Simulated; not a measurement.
# Ce2Si2Os2, a composed functional: a self-consistent calculation at fixed positions

Program: an electronic-structure code (development build), plane waves with its own PAW datasets. The cell matches entry 1536483 of the Crystallography Open Database, at 1.012 times its volume per atom.

## Input

Lengths are in Å, energies in eV and positions fractional. Keys for the starting density, mixing and convergence are left out.

```yaml
crystal:
  lattice:
    - [4.175163, 0.0, 0.0]
    - [0.0, 4.175163, 0.0]
    - [0.0, 0.0, 6.969982]
  atoms:
    - { symbol: Ce, position: [0.25, 0.25, 0.679] }
    - { symbol: Ce, position: [0.75, 0.75, 0.321] }
    - { symbol: Si, position: [0.25, 0.25, 0.175] }
    - { symbol: Si, position: [0.75, 0.75, 0.825] }
    - { symbol: Os, position: [0.75, 0.25, 0.0] }
    - { symbol: Os, position: [0.25, 0.75, 0.0] }
kpoints:
  mp_grid: { grid: [4, 4, 3], shift: [0.0, 0.0, 0.5] }
magnetization:
  spin_polarized: false
scf:
  occupations: { method: gaussian, width: 0.0198 }
  lower_state_search: "off"
hamiltonian:
  pseudopotentials: { kind: paw }
  xc:
    exchange: { pbe: { weight: 1.0, kappa: 0.64, mu: 0.1155 } }
    correlation: pbesol
basis:
  ecutwfc: 420
```

## Result

- Free energy: -36664.5271 eV per cell, -6110.7545 eV per atom (its zero depends on the PAW datasets)
- Energy extrapolated to zero smearing: -36664.5250 eV per cell
- Valence electrons: 64
- k-points at the start of the run: 12
- Spin: not polarised

Electrons near each atom are the smooth valence density's integral over a sphere (radii in Å: Ce 1.40, Si 1.40, Os 1.40). The spheres may overlap, only waves up to 11 Å⁻¹ are summed, and the values aren't ionic charges.

| Atom | Electrons |
|---|---|
| Ce 1 | 9.38 |
| Ce 2 | 9.38 |
| Si 3 | 3.96 |
| Si 4 | 3.96 |
| Os 5 | 15.18 |
| Os 6 | 15.18 |

Long-wave Fourier components of the smooth valence density, as its integral over the cell times exp(-iG·r), in electrons:

| h k l | d, Å | Re | Im |
|---|---|---|---|
| 0 0 1 | 6.970 | 23.1 | 0.00 |
| 0 1 1 | 3.582 | 7.78 | 0.00 |
| 0 1 -1 | 3.582 | -7.78 | 0.00 |
| 1 0 1 | 3.582 | 7.78 | 0.00 |
| 1 0 -1 | 3.582 | -7.78 | 0.00 |
| 0 0 2 | 3.485 | 11.5 | 0.00 |
| 1 1 0 | 2.952 | 7.05 | 0.00 |
| 1 -1 0 | 2.952 | -7.05 | 0.00 |
| 1 1 1 | 2.719 | 18.8 | 0.00 |
| 1 1 -1 | 2.719 | 18.8 | 0.00 |
| 1 -1 1 | 2.719 | -18.8 | 0.00 |
| 1 -1 -1 | 2.719 | -18.8 | 0.00 |
| 0 1 2 | 2.675 | -6.74 | 0.00 |
| 0 1 -2 | 2.675 | 6.74 | 0.00 |

This state isn't known to be the ground state.
